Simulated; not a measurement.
# Er2Sn2Ti2, PBE: a self-consistent calculation at fixed positions

Program: an electronic-structure code (development build), plane waves with its own PAW datasets. The cell is a known structure type with other elements put in, then strained and with its atoms displaced. It was generated, and needn't be a real material.

## Input

Lengths are in Å, energies in eV and positions fractional. Keys for the starting density, mixing and convergence are left out.

```yaml
crystal:
  lattice:
    - [4.115333, -0.03278, 0.070084]
    - [-0.03278, 4.174496, 0.022637]
    - [0.13176, 0.042558, 8.002889]
  atoms:
    - { symbol: Er, position: [0.279485, 0.260178, 0.653208] }
    - { symbol: Er, position: [0.739861, 0.761843, 0.345778] }
    - { symbol: Sn, position: [0.257133, 0.256459, 0.260588] }
    - { symbol: Sn, position: [0.728163, 0.756801, 0.747187] }
    - { symbol: Ti, position: [0.760075, 0.235922, 0.000614] }
    - { symbol: Ti, position: [0.249745, 0.731974, 0.998713] }
kpoints:
  mp_grid: { grid: [5, 4, 3], shift: [0.5, 0.0, 0.0] }
magnetization:
  spin_polarized: false
scf:
  occupations: { method: fermi_dirac }
  lower_state_search: "off"
hamiltonian:
  pseudopotentials: { kind: paw }
  xc: pbe
basis:
  ecutwfc: 420
```

## Result

- Free energy: -41222.2337 eV per cell, -6870.3723 eV per atom (its zero depends on the PAW datasets)
- Energy extrapolated to zero smearing: -41221.6116 eV per cell
- Valence electrons: 96
- k-points at the start of the run: 31
- Spin: not polarised

Electrons near each atom are the smooth valence density's integral over a sphere (radii in Å: Er 1.40, Sn 1.40, Ti 1.40). The spheres may overlap, only waves up to 11 Å⁻¹ are summed, and the values aren't ionic charges.

| Atom | Electrons |
|---|---|
| Er 1 | 20.06 |
| Er 2 | 20.05 |
| Sn 3 | 12.56 |
| Sn 4 | 12.58 |
| Ti 5 | 10.79 |
| Ti 6 | 10.80 |

Long-wave Fourier components of the smooth valence density, as its integral over the cell times exp(-iG·r), in electrons:

| h k l | d, Å | Re | Im |
|---|---|---|---|
| 0 0 1 | 7.999 | -2.21 | 0.00 |
| 0 1 0 | 4.174 | -0.02 | -0.04 |
| 1 0 0 | 4.113 | -5.57 | 0.15 |
| 0 0 2 | 4.000 | -14.6 | 1.00 |
| 0 1 1 | 3.717 | 7.29 | -0.53 |
| 1 0 1 | 3.709 | 10.6 | -2.13 |
| 0 1 -1 | 3.684 | -7.86 | 1.61 |
| 1 0 -1 | 3.609 | -4.81 | 2.89 |
| 1 -1 0 | 2.954 | 30.4 | 3.54 |
| 1 0 2 | 2.917 | -21.7 | 1.34 |
| 1 1 0 | 2.906 | -29.8 | 4.57 |
| 0 1 2 | 2.904 | -25.5 | 1.55 |
| 0 1 -2 | 2.872 | 24.8 | -2.03 |
| 1 0 -2 | 2.821 | 27.3 | -1.82 |

This state isn't known to be the ground state.
